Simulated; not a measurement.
# O6LaBa2Pb, a composed functional: a self-consistent calculation at fixed positions

Program: an electronic-structure code (development build), plane waves with its own PAW datasets. The cell is a known structure type with other elements put in, then strained and with its atoms displaced. It was generated, and needn't be a real material.

## Input

Lengths are in Å, energies in eV and positions fractional. Keys for the starting density, mixing and convergence are left out.

```yaml
crystal:
  lattice:
    - [0.029647, 4.394973, 4.241152]
    - [4.428723, -0.009602, 4.2804]
    - [4.548098, 4.553596, -0.128977]
  atoms:
    - { symbol: O, position: [0.769375, 0.261455, 0.246534] }
    - { symbol: O, position: [0.258217, 0.755737, 0.252101] }
    - { symbol: O, position: [0.241936, 0.746838, 0.756091] }
    - { symbol: O, position: [0.729922, 0.273223, 0.769308] }
    - { symbol: O, position: [0.27776, 0.224112, 0.730849] }
    - { symbol: O, position: [0.773099, 0.755855, 0.228751] }
    - { symbol: La, position: [0.491451, 0.513906, 0.499839] }
    - { symbol: Ba, position: [0.255576, 0.250516, 0.28083] }
    - { symbol: Ba, position: [0.748731, 0.763859, 0.759398] }
    - { symbol: Pb, position: [0.014458, 0.983499, 0.02211] }
kpoints:
  mp_grid: { grid: [4, 4, 4], shift: [0.5, 0.5, 0.5] }
magnetization:
  spin_polarized: false
scf:
  occupations: { method: gaussian, width: 0.0304 }
  lower_state_search: "off"
hamiltonian:
  pseudopotentials: { kind: paw }
  xc: { exchange: r2scan, correlation: pbe }
total_charge: 1
basis:
  ecutwfc: 500
```

## Result

- Free energy: -33537.7116 eV per cell, -3353.7712 eV per atom (its zero depends on the PAW datasets)
- Energy extrapolated to zero smearing: -33537.7098 eV per cell
- Valence electrons: 80
- k-points at the start of the run: 32
- Spin: not polarised

Electrons near each atom are the smooth valence density's integral over a sphere (radii in Å: O 0.95, La 1.40, Ba 1.40, Pb 1.40). The spheres may overlap, only waves up to 11 Å⁻¹ are summed, and the values aren't ionic charges.

| Atom | Electrons |
|---|---|
| O 1 | 5.58 |
| O 2 | 5.67 |
| O 3 | 5.60 |
| O 4 | 5.52 |
| O 5 | 5.62 |
| O 6 | 5.66 |
| La 7 | 8.56 |
| Ba 8 | 7.26 |
| Ba 9 | 7.26 |
| Pb 10 | 12.07 |

Long-wave Fourier components of the smooth valence density, as its integral over the cell times exp(-iG·r), in electrons:

| h k l | d, Å | Re | Im |
|---|---|---|---|
| 0 0 1 | 5.265 | 3.34 | -1.42 |
| 0 1 0 | 5.082 | 3.81 | 1.82 |
| 1 1 1 | 5.061 | 3.79 | -1.12 |
| 1 0 0 | 5.021 | 2.81 | -1.36 |
| 1 0 1 | 4.475 | 15.7 | -0.79 |
| 0 1 1 | 4.471 | 15.5 | 1.78 |
| 1 1 0 | 4.322 | 15.6 | 0.37 |
| 1 1 2 | 3.216 | 9.96 | -0.56 |
| 0 1 -1 | 3.169 | 9.99 | 2.74 |
| 1 0 -1 | 3.138 | 10.3 | 5.31 |
| 1 -1 0 | 3.112 | 9.59 | -3.77 |
| 1 2 1 | 3.078 | 9.52 | -4.23 |
| 2 1 1 | 3.052 | 9.08 | -1.90 |
| 1 0 2 | 2.748 | 3.59 | -2.81 |

This state isn't known to be the ground state.
